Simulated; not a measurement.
# TmF3Rb, PBE +U with spin-orbit coupling: a self-consistent calculation at fixed positions

Program: an electronic-structure code (development build), plane waves with its own PAW datasets. The cell is a known structure type with other elements put in, at an estimated volume, with no exact symmetry. It was generated, and needn't be a real material.

## Input

Lengths are in Å, energies in eV and positions fractional. Keys for the starting density, mixing and convergence are left out.

```yaml
crystal:
  lattice:
    - [4.74047751, 0.0, 0.0]
    - [0.0, 4.74047751, 0.0]
    - [0.0, 0.0, 4.74047751]
  atoms:
    - { symbol: Tm, position: [0.012191719, 0.988845494, 0.993325125] }
    - { symbol: F, position: [0.50949747, 0.003133632, 0.003784446] }
    - { symbol: F, position: [0.991483442, 0.497635198, 0.996256352] }
    - { symbol: F, position: [0.010234493, 0.995113926, 0.494497645] }
    - { symbol: Rb, position: [0.503599729, 0.504494075, 0.496236995] }
kpoints:
  mp_grid: { grid: [4, 4, 4], shift: [0.5, 0.5, 0.5] }
magnetization:
  noncollinear: true
  spin_orbit: true
scf:
  occupations: { method: fermi_dirac, width: 0.027 }
hamiltonian:
  pseudopotentials: { kind: paw_fr }
  xc: pbe
  hubbard:
    projectors: all-electron-ortho-atomic
    sites: [{ species: Tm, l: f, u_eff: 2.39 }]
basis:
  ecutwfc: 420
```

## Result

- Free energy: -18626.7959 eV per cell, -3725.3592 eV per atom (its zero depends on the PAW datasets)
- Energy extrapolated to zero smearing: -18626.7787 eV per cell
- Valence electrons: 53
- k-points at the start of the run: 32
- Spin: spinor wavefunctions, with every site's spin moment under 0.01 μB

Electrons near each atom are the smooth valence density's integral over a sphere (radii in Å: Tm 1.40, F 0.96, Rb 1.40). The spheres may overlap, only waves up to 11 Å⁻¹ are summed, and the values aren't ionic charges.

| Atom | Electrons |
|---|---|
| Tm 1 | 20.82 |
| F 2 | 6.68 |
| F 3 | 6.68 |
| F 4 | 6.68 |
| Rb 5 | 7.46 |

Eigenvalues of the Hubbard occupation matrices (spin and orbital together):

- Tm 1 4f: 0.39 0.39 1.00 1.00 1.00 1.00 1.00 1.00 1.00 1.00 1.00 1.00 1.00 1.00

Long-wave Fourier components of the smooth valence density, as its integral over the cell times exp(-iG·r), in electrons:

| h k l | d, Å | Re | Im |
|---|---|---|---|
| 0 0 1 | 4.740 | 19.3 | 0.42 |
| 0 1 0 | 4.740 | 19.3 | 1.49 |
| 1 0 0 | 4.740 | 19.3 | -1.00 |
| 0 1 1 | 3.352 | 15.6 | 0.99 |
| 0 1 -1 | 3.352 | 15.7 | 0.33 |
| 1 0 1 | 3.352 | 15.7 | 0.54 |
| 1 0 -1 | 3.352 | 15.6 | -1.24 |
| 1 1 0 | 3.352 | 15.7 | -0.48 |
| 1 -1 0 | 3.352 | 15.5 | -2.98 |
| 1 1 1 | 2.737 | -4.30 | 0.69 |
| 1 1 -1 | 2.737 | -4.32 | -0.05 |
| 1 -1 1 | 2.737 | -4.39 | -1.36 |
| 1 -1 -1 | 2.737 | -4.56 | -2.08 |
| 0 0 2 | 2.370 | 30.6 | 1.61 |

A later search on this cell and these settings reached a state 148 meV per atom lower, so the state above isn't the ground state. An open f shell has many self-consistent states, and a run often ends in a higher one.
